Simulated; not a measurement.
# Si4Hf4Pt4, PBE: a self-consistent calculation at fixed positions

Program: an electronic-structure code (development build), plane waves with its own PAW datasets. The cell matches entry 1522277 of the Crystallography Open Database, at 1.037 times its volume per atom.

## Input

Lengths are in Å, energies in eV and positions fractional. Keys for the starting density, mixing and convergence are left out.

```yaml
crystal:
  lattice:
    - [6.629165, 0.0, 0.0]
    - [0.0, 3.930531, 0.0]
    - [0.0, 0.0, 7.597879]
  atoms:
    - { symbol: Si, position: [0.7573, 0.25, 0.6223] }
    - { symbol: Si, position: [0.7427, 0.75, 0.1223] }
    - { symbol: Si, position: [0.2573, 0.25, 0.8777] }
    - { symbol: Si, position: [0.2427, 0.75, 0.3777] }
    - { symbol: Hf, position: [0.0257, 0.25, 0.1779] }
    - { symbol: Hf, position: [0.4743, 0.75, 0.6779] }
    - { symbol: Hf, position: [0.5257, 0.25, 0.3221] }
    - { symbol: Hf, position: [0.9743, 0.75, 0.8221] }
    - { symbol: Pt, position: [0.1448, 0.25, 0.5631] }
    - { symbol: Pt, position: [0.3552, 0.75, 0.0631] }
    - { symbol: Pt, position: [0.6448, 0.25, 0.9369] }
    - { symbol: Pt, position: [0.8552, 0.75, 0.4369] }
kpoints:
  mp_grid: { grid: [3, 5, 3], shift: [0.5, 0.0, 0.5] }
magnetization:
  spin_polarized: false
scf:
  occupations: { method: fermi_dirac }
  lower_state_search: "off"
hamiltonian:
  pseudopotentials: { kind: paw }
  xc: pbe
basis:
  ecutwfc: 420
```

## Result

- Free energy: -115533.8753 eV per cell, -9627.8229 eV per atom (its zero depends on the PAW datasets)
- Energy extrapolated to zero smearing: -115533.8418 eV per cell
- Valence electrons: 192
- k-points at the start of the run: 12
- Spin: not polarised

Electrons near each atom are the smooth valence density's integral over a sphere (radii in Å: Si 1.40, Hf 1.40, Pt 1.40). The spheres may overlap, only waves up to 11 Å⁻¹ are summed, and the values aren't ionic charges.

| Atom | Electrons |
|---|---|
| Si 1 | 3.83 |
| Si 2 | 3.83 |
| Si 3 | 3.83 |
| Si 4 | 3.83 |
| Hf 5 | 23.98 |
| Hf 6 | 23.98 |
| Hf 7 | 23.98 |
| Hf 8 | 23.98 |
| Pt 9 | 17.20 |
| Pt 10 | 17.20 |
| Pt 11 | 17.20 |
| Pt 12 | 17.20 |

Long-wave Fourier components of the smooth valence density, as its integral over the cell times exp(-iG·r), in electrons:

| h k l | d, Å | Re | Im |
|---|---|---|---|
| 1 0 1 | 4.995 | 4.28 | 0.00 |
| 1 0 -1 | 4.995 | 4.28 | 0.00 |
| 0 0 2 | 3.799 | -12.1 | 0.00 |
| 0 1 1 | 3.491 | -45.0 | 0.00 |
| 0 1 -1 | 3.491 | 45.0 | 0.00 |
| 2 0 0 | 3.315 | 52.8 | 0.00 |
| 1 0 2 | 3.296 | -30.2 | 0.00 |
| 1 0 -2 | 3.296 | 30.2 | 0.00 |
| 1 1 1 | 3.089 | 24.1 | 0.00 |
| 1 1 -1 | 3.089 | 24.1 | 0.00 |
| 1 -1 1 | 3.089 | -24.1 | 0.00 |
| 1 -1 -1 | 3.089 | -24.1 | 0.00 |
| 2 0 1 | 3.038 | -3.74 | 0.00 |
| 2 0 -1 | 3.038 | 3.74 | 0.00 |

This state isn't known to be the ground state.
